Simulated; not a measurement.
# SbK, a composed functional: a self-consistent calculation at fixed positions

Program: an electronic-structure code (development build), plane waves with its own PAW datasets. The cell is a known structure type with other elements put in, at an estimated volume. It was generated, and needn't be a real material.

## Input

Lengths are in Å, energies in eV and positions fractional. Keys for the starting density, mixing and convergence are left out.

```yaml
crystal:
  lattice:
    - [0.0, 3.254979, 3.254979]
    - [3.254979, 0.0, 3.254979]
    - [3.254979, 3.254979, 0.0]
  atoms:
    - { symbol: Sb, position: [0.0, 0.0, 0.0] }
    - { symbol: K, position: [0.5, 0.5, 0.5] }
kpoints:
  mp_grid: { grid: [5, 5, 5], shift: [0.0, 0.0, 0.0] }
magnetization:
  spin_polarized: false
scf:
  occupations: { method: fermi_dirac }
  lower_state_search: "off"
hamiltonian:
  pseudopotentials: { kind: paw }
  xc:
    exchange: { pbe: { weight: 1.0, kappa: 0.657, mu: 0.1943 } }
    correlation: pbe
basis:
  ecutwfc: 420
```

## Result

- Free energy: -7988.6433 eV per cell, -3994.3216 eV per atom (its zero depends on the PAW datasets)
- Energy extrapolated to zero smearing: -7988.5796 eV per cell
- Valence electrons: 24
- k-points at the start of the run: 10
- Spin: not polarised

Electrons near each atom are the smooth valence density's integral over a sphere (radii in Å: Sb 1.40, K 1.40). The spheres may overlap, only waves up to 11 Å⁻¹ are summed, and the values aren't ionic charges.

| Atom | Electrons |
|---|---|
| Sb 1 | 12.97 |
| K 2 | 7.94 |

Long-wave Fourier components of the smooth valence density, as its integral over the cell times exp(-iG·r), in electrons:

| h k l | d, Å | Re | Im |
|---|---|---|---|
| 0 0 1 | 3.759 | 4.43 | 0.00 |
| 0 1 0 | 3.759 | 4.43 | 0.00 |
| 1 0 0 | 3.759 | 4.43 | 0.00 |
| 1 1 1 | 3.759 | 4.43 | 0.00 |
| 0 1 1 | 3.255 | 14.8 | 0.00 |
| 1 0 1 | 3.255 | 14.8 | 0.00 |
| 1 1 0 | 3.255 | 14.8 | 0.00 |
| 0 1 -1 | 2.302 | 10.6 | 0.00 |
| 1 0 -1 | 2.302 | 10.6 | 0.00 |
| 1 1 2 | 2.302 | 10.6 | 0.00 |
| 1 -1 0 | 2.302 | 10.6 | 0.00 |
| 1 2 1 | 2.302 | 10.6 | 0.00 |
| 2 1 1 | 2.302 | 10.6 | 0.00 |
| 0 1 2 | 1.963 | 2.87 | 0.00 |

This state isn't known to be the ground state.
